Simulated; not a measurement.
# IrRb2F6, PBE: a self-consistent calculation at fixed positions

Program: an electronic-structure code (development build), plane waves with its own PAW datasets. The cell is disordered. It was generated, and needn't be a real material.

## Input

Lengths are in Å, energies in eV and positions fractional. Keys for the starting density, mixing and convergence are left out.

```yaml
crystal:
  lattice:
    - [5.82497, 0.618084, 0.298755]
    - [-0.329356, 4.513865, 0.478711]
    - [-1.198358, 0.264555, 6.250698]
  atoms:
    - { symbol: Ir, position: [0.369649, 0.12951, 0.813749] }
    - { symbol: Rb, position: [0.683142, 0.592277, 0.522486] }
    - { symbol: Rb, position: [0.076096, 0.596055, 0.058379] }
    - { symbol: F, position: [0.379424, 0.041721, 0.264898] }
    - { symbol: F, position: [0.214212, 0.254954, 0.462975] }
    - { symbol: F, position: [0.040151, 0.040815, 0.312028] }
    - { symbol: F, position: [0.977195, 0.07072, 0.568318] }
    - { symbol: F, position: [0.633772, 0.34086, 0.031589] }
    - { symbol: F, position: [0.747112, 0.141859, 0.279856] }
kpoints:
  mp_grid: { grid: [3, 4, 3], shift: [0.5, 0.5, 0.5] }
magnetization:
  spin_polarized: false
scf:
  occupations: { method: gaussian, width: 0.1071 }
  lower_state_search: "off"
hamiltonian:
  pseudopotentials: { kind: paw }
  xc: pbe
basis:
  ecutwfc: 420
```

## Result

- Free energy: -23304.6565 eV per cell, -2589.4063 eV per atom (its zero depends on the PAW datasets)
- Energy extrapolated to zero smearing: -23304.6146 eV per cell
- Valence electrons: 77
- k-points at the start of the run: 18
- Spin: not polarised

Electrons near each atom are the smooth valence density's integral over a sphere (radii in Å: Ir 1.40, Rb 1.40, F 0.96). The spheres may overlap, only waves up to 11 Å⁻¹ are summed, and the values aren't ionic charges.

| Atom | Electrons |
|---|---|
| Ir 1 | 15.32 |
| Rb 2 | 7.47 |
| Rb 3 | 7.47 |
| F 4 | 6.55 |
| F 5 | 6.60 |
| F 6 | 6.57 |
| F 7 | 6.61 |
| F 8 | 6.57 |
| F 9 | 6.55 |

Long-wave Fourier components of the smooth valence density, as its integral over the cell times exp(-iG·r), in electrons:

| h k l | d, Å | Re | Im |
|---|---|---|---|
| 0 0 1 | 6.228 | -5.04 | -7.27 |
| 1 0 0 | 5.803 | -1.57 | -7.60 |
| 1 0 -1 | 4.578 | -15.4 | 5.89 |
| 0 1 0 | 4.486 | 17.0 | -25.0 |
| 1 0 1 | 3.976 | -2.77 | -9.47 |
| 0 1 1 | 3.962 | -7.82 | -2.02 |
| 1 1 0 | 3.657 | -4.74 | -4.37 |
| 1 -1 0 | 3.450 | 6.94 | -16.5 |
| 0 1 -1 | 3.385 | -7.24 | 4.95 |
| 1 -1 -1 | 3.329 | -26.5 | -18.1 |
| 1 1 1 | 3.219 | -0.59 | 1.66 |
| 0 0 2 | 3.114 | -0.57 | 6.24 |
| 1 1 -1 | 3.092 | -2.48 | 21.5 |
| 1 0 -2 | 2.920 | -1.78 | 12.3 |

This state isn't known to be the ground state.
